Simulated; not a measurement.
# NbNaO3, PBE with spin-orbit coupling: a self-consistent calculation at fixed positions

Program: an electronic-structure code (development build), plane waves with its own PAW datasets. The cell is strained, with displaced atoms. It was generated, and needn't be a real material.

## Input

Lengths are in Å, energies in eV and positions fractional. Keys for the starting density, mixing and convergence are left out.

```yaml
crystal:
  lattice:
    - [4.053512, -0.01722, -0.012708]
    - [-0.01722, 3.941884, -0.000719]
    - [-0.012708, -0.000719, 4.043798]
  atoms:
    - { symbol: Nb, position: [0.495181, 0.497955, 0.499625], spin: 1, spin_axis: [-0.00314, -0.00018, 1.0] }
    - { symbol: Na, position: [0.989183, 0.019055, 0.005566] }
    - { symbol: O, position: [0.491536, 0.519264, 0.005806] }
    - { symbol: O, position: [0.013927, 0.500836, 0.501285] }
    - { symbol: O, position: [0.485624, 0.995059, 0.496138] }
kpoints:
  mp_grid: { grid: [5, 5, 5], shift: [0.5, 0.5, 0.5] }
magnetization:
  noncollinear: true
  spin_orbit: true
scf:
  occupations: { method: fermi_dirac }
hamiltonian:
  pseudopotentials: { kind: paw_fr }
  xc: pbe
basis:
  ecutwfc: 420
```

## Result

- Free energy: -7746.9106 eV per cell, -1549.3821 eV per atom (its zero depends on the PAW datasets)
- Energy extrapolated to zero smearing: -7746.9106 eV per cell
- Valence electrons: 40
- k-points at the start of the run: 125
- Spin: spinor wavefunctions, with every site's spin moment under 0.01 μB

Electrons near each atom are the smooth valence density's integral over a sphere (radii in Å: Nb 1.40, Na 1.40, O 0.95). The spheres may overlap, only waves up to 11 Å⁻¹ are summed, and the values aren't ionic charges.

| Atom | Electrons |
|---|---|
| Nb 1 | 11.89 |
| Na 2 | 8.18 |
| O 3 | 5.72 |
| O 4 | 5.72 |
| O 5 | 5.76 |

Long-wave Fourier components of the smooth valence density, as the integral over the cell of the density times exp(-iG·r), in electrons:

| h k l | d, Å | Re | Im |
|---|---|---|---|
| 1 0 0 | 4.053 | -6.40 | -0.98 |
| 0 0 1 | 4.044 | -6.38 | -0.56 |
| 0 1 0 | 3.942 | -6.26 | -0.17 |
| 1 0 -1 | 2.872 | 8.38 | 1.10 |
| 1 0 1 | 2.854 | 8.35 | 1.28 |
| 1 -1 0 | 2.838 | 8.16 | 2.19 |
| 0 1 -1 | 2.823 | 8.27 | -0.14 |
| 0 1 1 | 2.822 | 8.26 | -0.52 |
| 1 1 0 | 2.814 | 8.29 | -0.47 |
| 1 -1 -1 | 2.328 | 11.8 | 1.83 |
| 1 -1 1 | 2.319 | 11.9 | 1.25 |
| 1 1 -1 | 2.315 | 11.9 | -0.37 |
| 1 1 1 | 2.305 | 11.8 | -0.96 |
| 2 0 0 | 2.027 | 18.3 | 1.28 |

This state isn't known to be the ground state.
